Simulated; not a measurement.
# F6KVCs2, r2SCAN: a self-consistent calculation at fixed positions

Program: an electronic-structure code (development build), plane waves with its own PAW datasets. The cell is a known structure type with other elements put in, then strained and with its atoms displaced. It was generated, and needn't be a real material.

## Input

Lengths are in Å, energies in eV and positions fractional. Keys for the starting density, mixing and convergence are left out.

```yaml
crystal:
  lattice:
    - [0.053529, 4.645652, 4.512116]
    - [4.278514, 0.038771, 4.526875]
    - [4.466426, 4.848322, -0.149141]
  atoms:
    - { symbol: F, position: [0.749926, 0.215904, 0.233252] }
    - { symbol: F, position: [0.221155, 0.805961, 0.225179] }
    - { symbol: F, position: [0.224073, 0.788353, 0.775804] }
    - { symbol: F, position: [0.822682, 0.221691, 0.748857] }
    - { symbol: F, position: [0.212763, 0.232138, 0.753649] }
    - { symbol: F, position: [0.784812, 0.779604, 0.254745] }
    - { symbol: K, position: [0.479858, 0.516541, 0.477311] }
    - { symbol: V, position: [0.028046, 0.00176, 0.981291], spin: 2.0 }
    - { symbol: Cs, position: [0.302336, 0.209741, 0.255569] }
    - { symbol: Cs, position: [0.72739, 0.737679, 0.760598] }
kpoints:
  mp_grid: { grid: [4, 4, 4], shift: [0.0, 0.5, 0.0] }
magnetization:
  spin_polarized: true
  magnetic_field: -2.18
scf:
  occupations: { method: fermi_dirac, width: 0.0291 }
hamiltonian:
  pseudopotentials: { kind: paw }
  xc: r2scan
basis:
  ecutwfc: 500
```

## Result

- Free energy: -20703.6731 eV per cell, -2070.3673 eV per atom (its zero depends on the PAW datasets)
- Energy extrapolated to zero smearing: -20703.6731 eV per cell
- Valence electrons: 82
- k-points at the start of the run: 32
- Spin: collinear
- Total spin moment of the cell: about -2.0 μB

Electrons near each atom are the smooth valence density's integral over a sphere (radii in Å: F 0.96, K 1.40, V 1.40, Cs 1.40). The spheres may overlap, only waves up to 11 Å⁻¹ are summed, and the values aren't ionic charges. The spin moments are the program's own, from other spheres that don't overlap.

| Atom | Electrons | Spin moment, μB |
|---|---|---|
| F 1 | 6.74 | 0.00 |
| F 2 | 6.73 | -0.02 |
| F 3 | 6.77 | -0.01 |
| F 4 | 6.72 | -0.02 |
| F 5 | 6.75 | 0.00 |
| F 6 | 6.71 | 0.00 |
| K 7 | 7.93 | 0.00 |
| V 8 | 12.53 | -1.46 |
| Cs 9 | 6.70 | 0.00 |
| Cs 10 | 6.69 | 0.00 |

Long-wave Fourier components of the smooth valence density, as its integral over the cell times exp(-iG·r), in electrons:

| h k l | d, Å | Re | Im |
|---|---|---|---|
| 0 0 1 | 5.458 | 6.44 | 0.15 |
| 1 1 1 | 5.229 | 15.4 | -2.21 |
| 0 1 0 | 5.159 | 13.0 | 0.35 |
| 1 0 0 | 5.150 | 8.79 | -2.82 |
| 1 0 1 | 4.720 | 19.6 | 3.88 |
| 1 1 0 | 4.590 | 19.4 | -4.15 |
| 0 1 1 | 4.340 | 19.6 | -0.21 |
| 0 1 -1 | 3.348 | 10.3 | 1.23 |
| 1 1 2 | 3.282 | 9.63 | 1.54 |
| 2 1 1 | 3.236 | 11.6 | 3.75 |
| 1 0 -1 | 3.200 | 8.63 | -6.87 |
| 1 -1 0 | 3.114 | 10.3 | -1.77 |
| 1 2 1 | 3.109 | 11.2 | -1.11 |
| 1 0 2 | 2.896 | -0.93 | -1.69 |

This state isn't known to be the ground state.
